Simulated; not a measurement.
# Fe2Rb2S4, PBE +U: a self-consistent calculation at fixed positions

Program: an electronic-structure code (development build), plane waves with its own PAW datasets. The cell matches entry 1008339 of the Crystallography Open Database, at 1.010 times its volume per atom.

## Input

Lengths are in Å, energies in eV and positions fractional. Keys for the starting density, mixing and convergence are left out.

```yaml
crystal:
  lattice:
    - [3.62306796, 5.88127812, 0.0]
    - [3.62306796, -5.88127812, 0.0]
    - [2.04062544, 0.0, -5.05073631]
  atoms:
    - { symbol: Fe, position: [0.9976, 0.0024, 0.75], spin: 4, spin_axis: [0.5245, 0.85141, 0.0] }
    - { symbol: Fe, position: [0.0024, 0.9976, 0.25], spin: 4, spin_axis: [0.5245, 0.85141, 0.0] }
    - { symbol: Rb, position: [0.3553, 0.6447, 0.75] }
    - { symbol: Rb, position: [0.6447, 0.3553, 0.25] }
    - { symbol: S, position: [0.2966, 0.0844, 0.9019] }
    - { symbol: S, position: [0.9156, 0.7034, 0.5981] }
    - { symbol: S, position: [0.7034, 0.9156, 0.0981] }
    - { symbol: S, position: [0.0844, 0.2966, 0.4019] }
kpoints:
  mp_grid: { grid: [3, 3, 4], shift: [0.5, 0.5, 0.5] }
magnetization:
  noncollinear: true
  spin_orbit: false
scf:
  occupations: { method: gaussian, width: 0.1987 }
hamiltonian:
  pseudopotentials: { kind: paw }
  xc: pbe
  hubbard:
    projectors: all-electron-ortho-atomic
    sites: [{ species: Fe, l: d, u_eff: 3.0 }]
basis:
  ecutwfc: 420
```

## Result

- Free energy: -19107.2459 eV per cell, -2388.4057 eV per atom (its zero depends on the PAW datasets)
- Energy extrapolated to zero smearing: -19107.2459 eV per cell
- Valence electrons: 74
- k-points at the start of the run: 36 (the crystal's symmetry wasn't imposed)
- Spin: spinor wavefunctions
- Total spin moment of the cell: about (-1.5, 0.9, 0.0) μB

Electrons near each atom are the smooth valence density's integral over a sphere (radii in Å: Fe 1.40, Rb 1.40, S 1.32). The spheres may overlap, only waves up to 11 Å⁻¹ are summed, and the values aren't ionic charges. The spin moments are the program's own, under a smooth weight round each atom that overlaps its neighbours', so an atom can show some of a neighbour's spin and they needn't add up to the total.

| Atom | Electrons | Spin moment (x, y, z), μB |
|---|---|---|
| Fe 1 | 15.79 | -2.16, -2.42, 0.00 |
| Fe 2 | 15.79 | 1.19, 3.02, 0.00 |
| Rb 3 | 7.45 | 0.00, 0.00, 0.00 |
| Rb 4 | 7.45 | 0.00, 0.00, 0.00 |
| S 5 | 5.39 | -0.08, 0.06, 0.00 |
| S 6 | 5.39 | -0.09, 0.06, 0.00 |
| S 7 | 5.39 | -0.09, 0.05, 0.00 |
| S 8 | 5.39 | -0.09, 0.05, 0.00 |

Eigenvalues of the Hubbard occupation matrices (spin and orbital together):

- Fe 1 3d: 0.17 0.19 0.35 0.38 0.38 0.97 0.98 0.98 0.98 0.99
- Fe 2 3d: 0.17 0.19 0.35 0.38 0.38 0.97 0.98 0.98 0.98 0.99

Long-wave Fourier components of the smooth valence density, as its integral over the cell times exp(-iG·r), in electrons:

| h k l | d, Å | Re | Im |
|---|---|---|---|
| 1 -1 0 | 5.881 | 29.9 | 0.00 |
| 0 1 0 | 5.834 | 25.7 | 0.00 |
| 1 0 0 | 5.834 | 25.7 | 0.00 |
| 0 1 1 | 4.637 | -3.41 | 0.00 |
| 1 0 1 | 4.637 | 3.41 | 0.00 |
| 1 -1 1 | 3.832 | -2.88 | 0.00 |
| 1 -1 -1 | 3.832 | 2.88 | 0.00 |
| 1 -2 0 | 3.386 | 30.7 | 0.00 |
| 2 -1 0 | 3.386 | 30.7 | 0.00 |
| 1 1 0 | 3.359 | 24.3 | 0.00 |
| 0 1 -1 | 3.321 | 14.6 | 0.00 |
| 1 0 -1 | 3.321 | -14.6 | 0.00 |
| 1 -2 -1 | 3.096 | 3.08 | 0.00 |
| 2 -1 1 | 3.096 | -3.08 | 0.00 |

This state isn't known to be the ground state.
